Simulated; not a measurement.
# MgZnAg2, HSE06 with spin-orbit coupling: a self-consistent calculation at fixed positions

Program: an electronic-structure code (development build), plane waves with its own PAW datasets. The cell is strained, with displaced atoms. It was generated, and needn't be a real material.

## Input

Lengths are in Å, energies in eV and positions fractional. Keys for the starting density, mixing and convergence are left out.

```yaml
crystal:
  lattice:
    - [-0.015219, 3.030086, 3.261769]
    - [3.167662, -0.030166, 3.276717]
    - [3.176319, 3.05369, -0.038823]
  atoms:
    - { symbol: Mg, position: [0.964489, 0.064614, 0.029585] }
    - { symbol: Zn, position: [0.498318, 0.439237, 0.463955] }
    - { symbol: Ag, position: [0.228375, 0.328888, 0.259007] }
    - { symbol: Ag, position: [0.6708, 0.840522, 0.759232] }
kpoints:
  mp_grid: { grid: [3, 3, 3], shift: [0, 0, 0] }
magnetization:
  noncollinear: true
  spin_orbit: true
scf:
  occupations: { method: fermi_dirac }
hamiltonian:
  pseudopotentials: { kind: paw_fr }
  xc: hse06
basis:
  ecutwfc: 420
```

## Result

The hybrid ran on the mesh above. Its free energy and density were then corrected to a 5×5×5 mesh, by adding the change that a PBE run showed between the two meshes.

- Free energy: -20427.0234 eV per cell, -5106.7558 eV per atom (its zero depends on the PAW datasets)
- Valence electrons: 60
- k-points at the start of the run: 14
- Spin: spinor wavefunctions, with every site's spin moment under 0.01 μB

Electrons near each atom are the smooth valence density's integral over a sphere (radii in Å: Mg 1.40, Zn 1.40, Ag 1.40). The spheres may overlap, only waves up to 11 Å⁻¹ are summed, and the values aren't ionic charges.

| Atom | Electrons |
|---|---|
| Mg 1 | 9.24 |
| Zn 2 | 11.88 |
| Ag 3 | 18.39 |
| Ag 4 | 18.36 |

Long-wave Fourier components of the smooth valence density, as its integral over the cell times exp(-iG·r), in electrons:

| h k l | d, Å | Re | Im |
|---|---|---|---|
| 0 0 1 | 3.688 | -1.49 | -3.54 |
| 0 1 0 | 3.676 | -0.64 | -7.09 |
| 1 0 0 | 3.652 | -6.70 | 0.00 |
| 1 1 1 | 3.629 | 3.57 | -9.30 |
| 1 1 0 | 3.288 | -10.5 | 7.79 |
| 0 1 1 | 3.179 | -8.67 | 15.6 |
| 1 0 1 | 3.057 | -8.90 | -4.20 |
| 1 0 -1 | 2.294 | 30.7 | 8.02 |
| 1 2 1 | 2.277 | 21.6 | -12.4 |
| 0 1 -1 | 2.258 | 30.1 | -9.12 |
| 2 1 1 | 2.220 | 29.6 | 3.97 |
| 1 -1 0 | 2.206 | 23.5 | 14.9 |
| 1 1 2 | 2.201 | 27.3 | -4.10 |
| 1 1 -1 | 1.976 | -2.88 | -0.66 |

This state isn't known to be the ground state.
